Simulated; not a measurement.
# N4Au4Ca12, a composed functional: a self-consistent calculation at fixed positions

Program: an electronic-structure code (development build), plane waves with its own PAW datasets. The cell is a crystal's, with a point defect. It was generated, and needn't be a real material.

## Input

Lengths are in Å, energies in eV and positions fractional. Keys for the starting density, mixing and convergence are left out.

```yaml
crystal:
  lattice:
    - [4.871829, 4.872145, -4.872174]
    - [-4.871688, 4.871928, 4.872097]
    - [4.871671, 3.2e-05, 4.872048]
  atoms:
    - { symbol: "N", position: [0.260602, 0.258658, 0.488318] }
    - { symbol: "N", position: [0.75527, 0.75888, 0.491534] }
    - { symbol: "N", position: [0.510729, 0.008234, 0.987695] }
    - { symbol: "N", position: [0.030253, 0.523556, 0.01013] }
    - { symbol: Au, position: [0.9914, 0.959351, 0.96221] }
    - { symbol: Au, position: [0.506235, 0.496378, 0.002829] }
    - { symbol: Au, position: [0.741493, 0.224811, 0.486999] }
    - { symbol: Ca, position: [0.253501, 0.771123, 0.475743] }
    - { symbol: Ca, position: [0.358116, 0.087993, 0.7507] }
    - { symbol: Ca, position: [0.893459, 0.612192, 0.726842] }
    - { symbol: Ca, position: [0.11669, 0.353386, 0.236539] }
    - { symbol: Ca, position: [0.604723, 0.837588, 0.250724] }
    - { symbol: Ca, position: [0.012637, 0.025016, 0.513596] }
    - { symbol: Ca, position: [0.496501, 0.524896, 0.495223] }
    - { symbol: Ca, position: [0.757522, 0.257015, 0.010819] }
    - { symbol: Ca, position: [0.236655, 0.742018, 0.989921] }
    - { symbol: Ca, position: [0.371818, 0.151447, 0.220148] }
    - { symbol: Ca, position: [0.903487, 0.623827, 0.252804] }
    - { symbol: Ca, position: [0.121205, 0.35355, 0.76625] }
    - { symbol: Au, position: [0.607101, 0.883829, 0.727387] }
kpoints:
  mp_grid: { grid: [3, 3, 3], shift: [0.0, 0.0, 0.5] }
magnetization:
  spin_polarized: false
scf:
  occupations: { method: fermi_dirac, width: 0.0339 }
  lower_state_search: "off"
hamiltonian:
  pseudopotentials: { kind: paw }
  xc: { exchange: r2scan, correlation: pbe }
basis:
  ecutwfc: 500
```

## Result

- Free energy: -76054.8152 eV per cell, -3802.7408 eV per atom (its zero depends on the PAW datasets)
- Energy extrapolated to zero smearing: -76054.7961 eV per cell
- Valence electrons: 216
- k-points at the start of the run: 14
- Spin: not polarised

Electrons near each atom are the smooth valence density's integral over a sphere (radii in Å: N 1.02, Au 1.40, Ca 1.40). The spheres may overlap, only waves up to 11 Å⁻¹ are summed, and the values aren't ionic charges.

| Atom | Electrons |
|---|---|
| N 1 | 4.79 |
| N 2 | 4.70 |
| N 3 | 4.71 |
| N 4 | 4.88 |
| Au 5 | 17.76 |
| Au 6 | 17.76 |
| Au 7 | 17.74 |
| Ca 8 | 8.50 |
| Ca 9 | 8.54 |
| Ca 10 | 8.46 |
| Ca 11 | 8.54 |
| Ca 12 | 8.51 |
| Ca 13 | 8.53 |
| Ca 14 | 8.50 |
| Ca 15 | 8.44 |
| Ca 16 | 8.73 |
| Ca 17 | 8.50 |
| Ca 18 | 8.54 |
| Ca 19 | 8.47 |
| Au 20 | 17.67 |

Long-wave Fourier components of the smooth valence density, as the integral over the cell of the density times exp(-iG·r), in electrons:

| h k l | d, Å | Re | Im |
|---|---|---|---|
| 1 0 0 | 7.956 | -5.42 | 10.4 |
| 0 1 0 | 7.956 | 9.24 | 1.22 |
| 1 -1 0 | 6.890 | 5.29 | 7.34 |
| 0 0 1 | 6.890 | 7.73 | 9.37 |
| 1 0 -1 | 5.208 | 6.46 | -9.16 |
| 0 1 1 | 5.208 | -13.6 | 22.5 |
| 1 0 1 | 5.208 | -1.38 | -12.8 |
| 0 1 -1 | 5.208 | 1.71 | -7.21 |
| 1 -1 -1 | 4.872 | 13.0 | -7.88 |
| 1 1 0 | 4.872 | -1.73 | 1.28 |
| 1 -1 1 | 4.872 | -0.52 | -7.93 |
| 2 -1 0 | 4.155 | -8.93 | -21.7 |
| 1 -2 0 | 4.155 | -1.95 | -2.46 |
| 2 0 0 | 3.978 | 15.6 | -11.2 |

This state isn't known to be the ground state.
